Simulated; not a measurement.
# Ge2Fe4O8, r2SCAN: a self-consistent calculation at fixed positions

Program: an electronic-structure code (development build), plane waves with its own PAW datasets. The cell matches entry 9009520 of the Crystallography Open Database, at 0.976 times its volume per atom.

## Input

Lengths are in Å, energies in eV and positions fractional. Keys for the starting density, mixing and convergence are left out.

```yaml
crystal:
  lattice:
    - [0.0, 4.172094, 4.172094]
    - [4.172094, 0.0, 4.172094]
    - [4.172094, 4.172094, 0.0]
  atoms:
    - { symbol: Ge, position: [0.125, 0.125, 0.125] }
    - { symbol: Ge, position: [0.875, 0.875, 0.875] }
    - { symbol: Fe, position: [0.5, 0.5, 0.5] }
    - { symbol: Fe, position: [0.0, 0.5, 0.5] }
    - { symbol: Fe, position: [0.5, 0.5, 0.0] }
    - { symbol: Fe, position: [0.5, 0.0, 0.5] }
    - { symbol: O, position: [0.2466, 0.2466, 0.2466] }
    - { symbol: O, position: [0.2398, 0.7534, 0.7534] }
    - { symbol: O, position: [0.2466, 0.2466, 0.7602] }
    - { symbol: O, position: [0.7534, 0.2398, 0.7534] }
    - { symbol: O, position: [0.7602, 0.2466, 0.2466] }
    - { symbol: O, position: [0.7534, 0.7534, 0.7534] }
    - { symbol: O, position: [0.2466, 0.7602, 0.2466] }
    - { symbol: O, position: [0.7534, 0.7534, 0.2398] }
kpoints:
  mp_grid: { grid: [4, 4, 4], shift: [0.0, 0.0, 0.0] }
magnetization:
  spin_polarized: false
scf:
  occupations: { method: fermi_dirac }
  lower_state_search: "off"
hamiltonian:
  pseudopotentials: { kind: paw }
  xc: r2scan
basis:
  ecutwfc: 500
```

## Result

- Free energy: -31092.9597 eV per cell, -2220.9257 eV per atom (its zero depends on the PAW datasets)
- Energy extrapolated to zero smearing: -31092.9535 eV per cell
- Valence electrons: 140
- k-points at the start of the run: 8
- Spin: not polarised

Electrons near each atom are the smooth valence density's integral over a sphere (radii in Å: Ge 1.40, Fe 1.40, O 0.95). The spheres may overlap, only waves up to 11 Å⁻¹ are summed, and the values aren't ionic charges.

| Atom | Electrons |
|---|---|
| Ge 1 | 14.87 |
| Ge 2 | 14.87 |
| Fe 3 | 15.61 |
| Fe 4 | 15.61 |
| Fe 5 | 15.61 |
| Fe 6 | 15.61 |
| O 7 | 5.77 |
| O 8 | 5.77 |
| O 9 | 5.77 |
| O 10 | 5.77 |
| O 11 | 5.77 |
| O 12 | 5.77 |
| O 13 | 5.77 |
| O 14 | 5.77 |

Long-wave Fourier components of the smooth valence density, as its integral over the cell times exp(-iG·r), in electrons:

| h k l | d, Å | Re | Im |
|---|---|---|---|
| 0 0 1 | 4.817 | -9.76 | 0.00 |
| 0 1 0 | 4.817 | -9.76 | 0.00 |
| 1 0 0 | 4.817 | -9.76 | 0.00 |
| 1 1 1 | 4.817 | 9.76 | 0.00 |
| 0 1 -1 | 2.950 | 18.8 | 0.00 |
| 1 0 -1 | 2.950 | 18.8 | 0.00 |
| 1 1 2 | 2.950 | -18.8 | 0.00 |
| 1 -1 0 | 2.950 | 18.8 | 0.00 |
| 1 2 1 | 2.950 | -18.8 | 0.00 |
| 2 1 1 | 2.950 | -18.8 | 0.00 |
| 0 1 2 | 2.516 | -33.0 | 0.00 |
| 0 2 1 | 2.516 | -33.0 | 0.00 |
| 1 0 2 | 2.516 | -33.0 | 0.00 |
| 1 1 -1 | 2.516 | 33.0 | 0.00 |

This state isn't known to be the ground state.
